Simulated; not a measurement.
# NaScO2, a composed functional: a self-consistent calculation at fixed positions

Program: an electronic-structure code (development build), plane waves with its own PAW datasets. The cell matches entry 1537430 of the Crystallography Open Database, at 0.979 times its volume per atom.

## Input

Lengths are in Å, energies in eV and positions fractional. Keys for the starting density, mixing and convergence are left out.

```yaml
crystal:
  lattice:
    - [3.143166, 0.0, 0.0]
    - [-1.571583, 2.722065, 0.0]
    - [0.0, -1.814707, 5.384216]
  atoms:
    - { symbol: Na, position: [0.5, 0.0, 0.5] }
    - { symbol: Sc, position: [0.0, 0.0, 0.0] }
    - { symbol: O, position: [0.262, 0.524, 0.786] }
    - { symbol: O, position: [0.738, 0.476, 0.214] }
kpoints:
  mp_grid: { grid: [7, 7, 4], shift: [0.0, 0.5, 0.5] }
magnetization:
  spin_polarized: false
scf:
  occupations: { method: fermi_dirac, width: 0.0652 }
  lower_state_search: "off"
hamiltonian:
  pseudopotentials: { kind: paw }
  xc:
    exchange: { pbe: { weight: 1.0, kappa: 0.684, mu: 0.2192 } }
    correlation: { pbe: { weight: 1.0, beta: 0.0454 } }
basis:
  ecutwfc: 420
```

## Result

- Free energy: -4768.3737 eV per cell, -1192.0934 eV per atom (its zero depends on the PAW datasets)
- Energy extrapolated to zero smearing: -4768.3737 eV per cell
- Valence electrons: 32
- k-points at the start of the run: 56
- Spin: not polarised

Electrons near each atom are the smooth valence density's integral over a sphere (radii in Å: Na 1.40, Sc 1.40, O 0.95). The spheres may overlap, only waves up to 11 Å⁻¹ are summed, and the values aren't ionic charges.

| Atom | Electrons |
|---|---|
| Na 1 | 8.53 |
| Sc 2 | 10.01 |
| O 3 | 5.71 |
| O 4 | 5.71 |

Long-wave Fourier components of the smooth valence density, as its integral over the cell times exp(-iG·r), in electrons:

| h k l | d, Å | Re | Im |
|---|---|---|---|
| 0 0 1 | 5.384 | 3.42 | 0.00 |
| 0 0 2 | 2.692 | 4.53 | 0.00 |
| 0 1 -1 | 2.684 | -1.30 | 0.00 |
| 1 0 0 | 2.684 | -1.30 | 0.00 |
| 1 -1 0 | 2.684 | -1.30 | 0.00 |
| 0 1 0 | 2.579 | 3.70 | 0.00 |
| 1 0 -1 | 2.579 | 3.70 | 0.00 |
| 1 -1 1 | 2.579 | 3.70 | 0.00 |
| 0 1 -2 | 2.257 | 17.4 | 0.00 |
| 1 0 1 | 2.257 | 17.4 | 0.00 |
| 1 -1 -1 | 2.257 | 17.4 | 0.00 |
| 0 1 1 | 2.082 | -3.55 | 0.00 |
| 1 0 -2 | 2.082 | -3.55 | 0.00 |
| 1 -1 2 | 2.082 | -3.55 | 0.00 |

This state isn't known to be the ground state.
